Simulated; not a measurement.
# Sc4Pt6Si4, r2SCAN: a self-consistent calculation at fixed positions

Program: an electronic-structure code (development build), plane waves with its own PAW datasets. The cell is a slab in vacuum. It was generated, and needn't be a real material.

## Input

Lengths are in Å, energies in eV and positions fractional. Keys for the starting density, mixing and convergence are left out.

```yaml
crystal:
  lattice:
    - [7.533467, 0.0, 0.0]
    - [0.071398, -8.639469, 0.0]
    - [0.0, 0.0, 16.329715]
  atoms:
    - { symbol: Sc, position: [0.786133, 0.170443, 0.136233] }
    - { symbol: Sc, position: [0.636342, 0.832445, 0.179623] }
    - { symbol: Sc, position: [0.149889, 0.333344, 0.030991] }
    - { symbol: Sc, position: [0.990708, 0.667435, 0.073583] }
    - { symbol: Pt, position: [0.079009, 0.417042, 0.198827] }
    - { symbol: Pt, position: [0.351841, 0.587124, 0.118618] }
    - { symbol: Pt, position: [0.433899, 0.088358, 0.091985] }
    - { symbol: Pt, position: [0.707436, 0.909793, 0.012685] }
    - { symbol: Pt, position: [0.071993, 0.999953, 0.052543] }
    - { symbol: Pt, position: [0.715157, 0.49905, 0.157724] }
    - { symbol: Si, position: [0.160581, 0.152234, 0.174] }
    - { symbol: Si, position: [0.268435, 0.850057, 0.141068] }
    - { symbol: Si, position: [0.516829, 0.347864, 0.066206] }
    - { symbol: Si, position: [0.626118, 0.65641, 0.035603] }
kpoints:
  mp_grid: { grid: [3, 2, 1], shift: [0.5, 0.5, 0.0] }
magnetization:
  spin_polarized: false
scf:
  occupations: { method: fermi_dirac }
  lower_state_search: "off"
hamiltonian:
  pseudopotentials: { kind: paw }
  xc: r2scan
basis:
  ecutwfc: 500
```

## Result

- Free energy: -86338.3852 eV per cell, -6167.0275 eV per atom (its zero depends on the PAW datasets)
- Energy extrapolated to zero smearing: -86338.1723 eV per cell
- Valence electrons: 168
- k-points at the start of the run: 3
- Spin: not polarised

Electrons near each atom are the smooth valence density's integral over a sphere (radii in Å: Sc 1.40, Pt 1.40, Si 1.40). The spheres may overlap, only waves up to 11 Å⁻¹ are summed, and the values aren't ionic charges.

| Atom | Electrons |
|---|---|
| Sc 1 | 9.37 |
| Sc 2 | 9.35 |
| Sc 3 | 9.34 |
| Sc 4 | 9.37 |
| Pt 5 | 16.87 |
| Pt 6 | 17.05 |
| Pt 7 | 17.08 |
| Pt 8 | 16.91 |
| Pt 9 | 17.00 |
| Pt 10 | 16.98 |
| Si 11 | 3.37 |
| Si 12 | 3.44 |
| Si 13 | 3.42 |
| Si 14 | 3.43 |

Long-wave Fourier components of the smooth valence density, as its integral over the cell times exp(-iG·r), in electrons:

| h k l | d, Å | Re | Im |
|---|---|---|---|
| 0 0 1 | 16.330 | 121 | -93.7 |
| 0 1 0 | 8.639 | -0.59 | 0.41 |
| 0 0 2 | 8.165 | 28.0 | -110 |
| 0 1 1 | 7.637 | 8.39 | 19.6 |
| 0 1 -1 | 7.637 | 15.9 | -13.0 |
| 1 0 0 | 7.533 | 3.47 | 3.20 |
| 1 0 1 | 6.840 | 0.99 | 0.41 |
| 1 0 -1 | 6.840 | 0.32 | 2.83 |
| 0 1 2 | 5.934 | 31.3 | 15.6 |
| 0 1 -2 | 5.934 | 34.7 | -1.38 |
| 1 1 0 | 5.701 | -22.0 | -1.82 |
| 1 -1 0 | 5.655 | 6.68 | 19.6 |
| 1 0 2 | 5.537 | -2.33 | 2.44 |
| 1 0 -2 | 5.537 | 2.53 | -6.52 |

This state isn't known to be the ground state.
